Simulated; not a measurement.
# MgCl2O2H4, BLYP: a self-consistent calculation at fixed positions

Program: an electronic-structure code (development build), plane waves with its own PAW datasets. The cell is a slab in vacuum. It was generated, and needn't be a real material.

## Input

Lengths are in Å, energies in eV and positions fractional. Keys for the starting density, mixing and convergence are left out.

```yaml
crystal:
  lattice:
    - [5.627421, 0.0, 0.0]
    - [-0.836501, -6.503649, 0.0]
    - [0.0, 0.0, 12.712095]
  atoms:
    - { symbol: Mg, position: [0.023841, 0.80098, 0.231387] }
    - { symbol: Cl, position: [0.246288, 0.113958, 0.147204] }
    - { symbol: Cl, position: [0.748797, 0.718284, 0.049907] }
    - { symbol: O, position: [0.7589, 0.210781, 0.028112] }
    - { symbol: O, position: [0.244043, 0.620898, 0.164664] }
    - { symbol: H, position: [0.768534, 0.352721, 0.029464] }
    - { symbol: H, position: [0.576711, 0.193945, 0.062873] }
    - { symbol: H, position: [0.271018, 0.469999, 0.162215] }
    - { symbol: H, position: [0.396518, 0.654251, 0.125453] }
kpoints:
  mp_grid: { grid: [3, 3, 1], shift: [0.5, 0.5, 0.0] }
magnetization:
  spin_polarized: false
scf:
  occupations: { method: fermi_dirac }
  lower_state_search: "off"
hamiltonian:
  pseudopotentials: { kind: paw }
  xc: blyp
basis:
  ecutwfc: 420
```

## Result

- Free energy: -5301.1115 eV per cell, -589.0124 eV per atom (its zero depends on the PAW datasets)
- Energy extrapolated to zero smearing: -5301.0993 eV per cell
- Valence electrons: 40
- k-points at the start of the run: 5
- Spin: not polarised

Electrons near each atom are the smooth valence density's integral over a sphere (radii in Å: Mg 1.40, Cl 1.28, O 0.95, H 0.66). The spheres may overlap, only waves up to 11 Å⁻¹ are summed, and the values aren't ionic charges.

| Atom | Electrons |
|---|---|
| Mg 1 | 8.77 |
| Cl 2 | 6.16 |
| Cl 3 | 6.11 |
| O 4 | 5.87 |
| O 5 | 5.96 |
| H 6 | 1.18 |
| H 7 | 0.77 |
| H 8 | 0.91 |
| H 9 | 0.98 |

Long-wave Fourier components of the smooth valence density, as its integral over the cell times exp(-iG·r), in electrons:

| h k l | d, Å | Re | Im |
|---|---|---|---|
| 0 0 1 | 12.712 | 23.9 | -25.0 |
| 0 1 0 | 6.504 | 2.11 | 7.52 |
| 0 0 2 | 6.356 | -1.56 | -21.1 |
| 0 1 1 | 5.790 | 9.28 | -1.83 |
| 0 1 -1 | 5.790 | -8.54 | 1.59 |
| 1 0 0 | 5.581 | 7.64 | -1.29 |
| 1 0 1 | 5.111 | -7.86 | -2.69 |
| 1 0 -1 | 5.111 | 9.11 | 12.6 |
| 0 1 2 | 4.546 | 1.74 | -9.73 |
| 0 1 -2 | 4.546 | -4.18 | -9.90 |
| 1 -1 0 | 4.531 | 0.01 | -6.85 |
| 1 -1 1 | 4.268 | -7.78 | -1.89 |
| 1 -1 -1 | 4.268 | 5.75 | 0.64 |
| 0 0 3 | 4.237 | -5.80 | -2.67 |

This state isn't known to be the ground state.
